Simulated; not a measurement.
# Sn2Ag2Sr, LDA with spin-orbit coupling: a self-consistent calculation at fixed positions

Program: an electronic-structure code (development build), plane waves with its own PAW datasets. The cell is a known structure type with other elements put in, at an estimated volume. It was generated, and needn't be a real material.

## Input

Lengths are in Å, energies in eV and positions fractional. Keys for the starting density, mixing and convergence are left out.

```yaml
crystal:
  lattice:
    - [0.0, 4.650206, 0.0]
    - [4.650206, 0.0, 0.0]
    - [2.325103, 2.325103, -5.669072]
  atoms:
    - { symbol: Sn, position: [0.386, 0.386, 0.228] }
    - { symbol: Sn, position: [0.614, 0.614, 0.772] }
    - { symbol: Ag, position: [0.75, 0.25, 0.5] }
    - { symbol: Ag, position: [0.25, 0.75, 0.5] }
    - { symbol: Sr, position: [0.0, 0.0, 0.0] }
kpoints:
  mp_grid: { grid: [4, 4, 3], shift: [0.5, 0.5, 0.0] }
magnetization:
  noncollinear: true
  spin_orbit: true
scf:
  occupations: { method: fermi_dirac, width: 0.0116 }
hamiltonian:
  pseudopotentials: { kind: paw_fr }
  xc: lda
basis:
  ecutwfc: 420
```

## Result

- Free energy: -30130.7917 eV per cell, -6026.1583 eV per atom (its zero depends on the PAW datasets)
- Energy extrapolated to zero smearing: -30130.7909 eV per cell
- Valence electrons: 76
- k-points at the start of the run: 16
- Spin: spinor wavefunctions, with every site's spin moment under 0.01 μB

Electrons near each atom are the smooth valence density's integral over a sphere (radii in Å: Sn 1.40, Ag 1.40, Sr 1.40). The spheres may overlap, only waves up to 11 Å⁻¹ are summed, and the values aren't ionic charges.

| Atom | Electrons |
|---|---|
| Sn 1 | 12.45 |
| Sn 2 | 12.45 |
| Ag 3 | 18.11 |
| Ag 4 | 18.11 |
| Sr 5 | 8.01 |

Long-wave Fourier components of the smooth valence density, as its integral over the cell times exp(-iG·r), in electrons:

| h k l | d, Å | Re | Im |
|---|---|---|---|
| 0 0 1 | 5.669 | -22.7 | 0.00 |
| 0 1 0 | 4.302 | -9.36 | 0.00 |
| 0 1 1 | 4.302 | -9.35 | 0.00 |
| 1 0 0 | 4.302 | -9.36 | 0.00 |
| 1 0 1 | 4.302 | -9.35 | 0.00 |
| 1 1 1 | 3.288 | -4.22 | 0.00 |
| 1 -1 0 | 3.288 | -4.24 | 0.00 |
| 0 1 2 | 2.933 | 13.2 | 0.00 |
| 0 1 -1 | 2.933 | 13.2 | 0.00 |
| 1 0 2 | 2.933 | 13.2 | 0.00 |
| 1 0 -1 | 2.933 | 13.2 | 0.00 |
| 1 1 0 | 2.844 | 30.6 | 0.00 |
| 1 1 2 | 2.844 | 30.6 | 0.00 |
| 1 -1 1 | 2.844 | 30.6 | 0.00 |

This state isn't known to be the ground state.
